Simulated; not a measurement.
# Ag4P2, r2SCAN: a self-consistent calculation at fixed positions

Program: an electronic-structure code (development build), plane waves with its own PAW datasets. The cell is a known structure type with other elements put in, at an estimated volume. It was generated, and needn't be a real material.

## Input

Lengths are in Å, energies in eV and positions fractional. Keys for the starting density, mixing and convergence are left out.

```yaml
crystal:
  lattice:
    - [5.035031, 0.0, 0.0]
    - [0.0, 5.035031, 0.0]
    - [0.0, 0.0, 5.035031]
  atoms:
    - { symbol: Ag, position: [0.25, 0.25, 0.25] }
    - { symbol: Ag, position: [0.25, 0.75, 0.75] }
    - { symbol: Ag, position: [0.75, 0.75, 0.25] }
    - { symbol: Ag, position: [0.75, 0.25, 0.75] }
    - { symbol: P, position: [0.0, 0.0, 0.0] }
    - { symbol: P, position: [0.5, 0.5, 0.5] }
kpoints:
  mp_grid: { grid: [4, 4, 4], shift: [0.5, 0.5, 0.5] }
magnetization:
  spin_polarized: false
scf:
  occupations: { method: fermi_dirac }
  lower_state_search: "off"
hamiltonian:
  pseudopotentials: { kind: paw }
  xc: r2scan
basis:
  ecutwfc: 500
```

## Result

- Free energy: -31929.3198 eV per cell, -5321.5533 eV per atom (its zero depends on the PAW datasets)
- Energy extrapolated to zero smearing: -31929.2369 eV per cell
- Valence electrons: 86
- k-points at the start of the run: 4
- Spin: not polarised

Electrons near each atom are the smooth valence density's integral over a sphere (radii in Å: Ag 1.40, P 1.39). The spheres may overlap, only waves up to 11 Å⁻¹ are summed, and the values aren't ionic charges.

| Atom | Electrons |
|---|---|
| Ag 1 | 18.37 |
| Ag 2 | 18.37 |
| Ag 3 | 18.37 |
| Ag 4 | 18.37 |
| P 5 | 5.51 |
| P 6 | 5.51 |

Long-wave Fourier components of the smooth valence density, as its integral over the cell times exp(-iG·r), in electrons:

| h k l | d, Å | Re | Im |
|---|---|---|---|
| 0 1 1 | 3.560 | 4.89 | 0.00 |
| 0 1 -1 | 3.560 | 4.89 | 0.00 |
| 1 0 1 | 3.560 | 4.89 | 0.00 |
| 1 0 -1 | 3.560 | 4.89 | 0.00 |
| 1 1 0 | 3.560 | 4.89 | 0.00 |
| 1 -1 0 | 3.560 | 4.89 | 0.00 |
| 1 1 1 | 2.907 | 0.00 | 49.2 |
| 1 1 -1 | 2.907 | 0.00 | -49.2 |
| 1 -1 1 | 2.907 | 0.00 | -49.2 |
| 1 -1 -1 | 2.907 | 0.00 | 49.2 |
| 0 0 2 | 2.518 | -41.4 | 0.00 |
| 0 2 0 | 2.518 | -41.4 | 0.00 |
| 2 0 0 | 2.518 | -41.4 | 0.00 |
| 1 1 2 | 2.055 | 0.73 | 0.00 |

This state isn't known to be the ground state.
